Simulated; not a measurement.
# As6KRb2Bi, PBE: a self-consistent calculation at fixed positions

Program: an electronic-structure code (development build), plane waves with its own PAW datasets. The cell is a known structure type with other elements put in, then strained and with its atoms displaced. It was generated, and needn't be a real material.

## Input

Lengths are in Å, energies in eV and positions fractional. Keys for the starting density, mixing and convergence are left out.

```yaml
crystal:
  lattice:
    - [0.088709, 5.14479, 5.190039]
    - [5.188652, -0.032814, 5.311561]
    - [5.196099, 5.27376, -0.040261]
  atoms:
    - { symbol: As, position: [0.773546, 0.230689, 0.218548] }
    - { symbol: As, position: [0.2395, 0.756189, 0.20735] }
    - { symbol: As, position: [0.244776, 0.739761, 0.770916] }
    - { symbol: As, position: [0.787051, 0.207851, 0.756387] }
    - { symbol: As, position: [0.233166, 0.236221, 0.754236] }
    - { symbol: As, position: [0.757899, 0.781919, 0.217822] }
    - { symbol: K, position: [0.492981, 0.514111, 0.500756] }
    - { symbol: Rb, position: [0.251344, 0.257175, 0.235956] }
    - { symbol: Rb, position: [0.742068, 0.745589, 0.739719] }
    - { symbol: Bi, position: [0.9889, 0.002429, 0.035355] }
kpoints:
  mp_grid: { grid: [3, 3, 3], shift: [0.5, 0.0, 0.0] }
magnetization:
  spin_polarized: false
scf:
  occupations: { method: fermi_dirac }
  lower_state_search: "off"
hamiltonian:
  pseudopotentials: { kind: paw }
  xc: pbe
basis:
  ecutwfc: 420
```

## Result

- Free energy: -49594.2290 eV per cell, -4959.4229 eV per atom (its zero depends on the PAW datasets)
- Energy extrapolated to zero smearing: -49594.0489 eV per cell
- Valence electrons: 132
- k-points at the start of the run: 14
- Spin: not polarised

Electrons near each atom are the smooth valence density's integral over a sphere (radii in Å: As 1.40, K 1.40, Rb 1.40, Bi 1.40). The spheres may overlap, only waves up to 11 Å⁻¹ are summed, and the values aren't ionic charges.

| Atom | Electrons |
|---|---|
| As 1 | 14.40 |
| As 2 | 14.19 |
| As 3 | 13.80 |
| As 4 | 13.83 |
| As 5 | 13.86 |
| As 6 | 13.99 |
| K 7 | 8.11 |
| Rb 8 | 7.48 |
| Rb 9 | 7.48 |
| Bi 10 | 13.81 |

Long-wave Fourier components of the smooth valence density, as its integral over the cell times exp(-iG·r), in electrons:

| h k l | d, Å | Re | Im |
|---|---|---|---|
| 0 0 1 | 6.087 | 16.3 | -1.87 |
| 0 1 0 | 6.075 | 13.0 | 0.78 |
| 1 1 1 | 6.027 | 15.1 | -0.76 |
| 1 0 0 | 5.891 | 12.8 | 0.13 |
| 1 1 0 | 5.269 | 31.9 | 2.57 |
| 1 0 1 | 5.223 | 32.1 | -1.17 |
| 0 1 1 | 5.147 | 30.7 | -0.86 |
| 0 1 -1 | 3.768 | 4.86 | 5.14 |
| 1 2 1 | 3.712 | 3.32 | 0.38 |
| 1 1 2 | 3.701 | 4.70 | -6.66 |
| 2 1 1 | 3.653 | 4.41 | -2.82 |
| 1 0 -1 | 3.652 | 3.39 | 1.33 |
| 1 -1 0 | 3.632 | 4.58 | 11.3 |
| 1 2 0 | 3.204 | -0.89 | 1.95 |

This state isn't known to be the ground state.
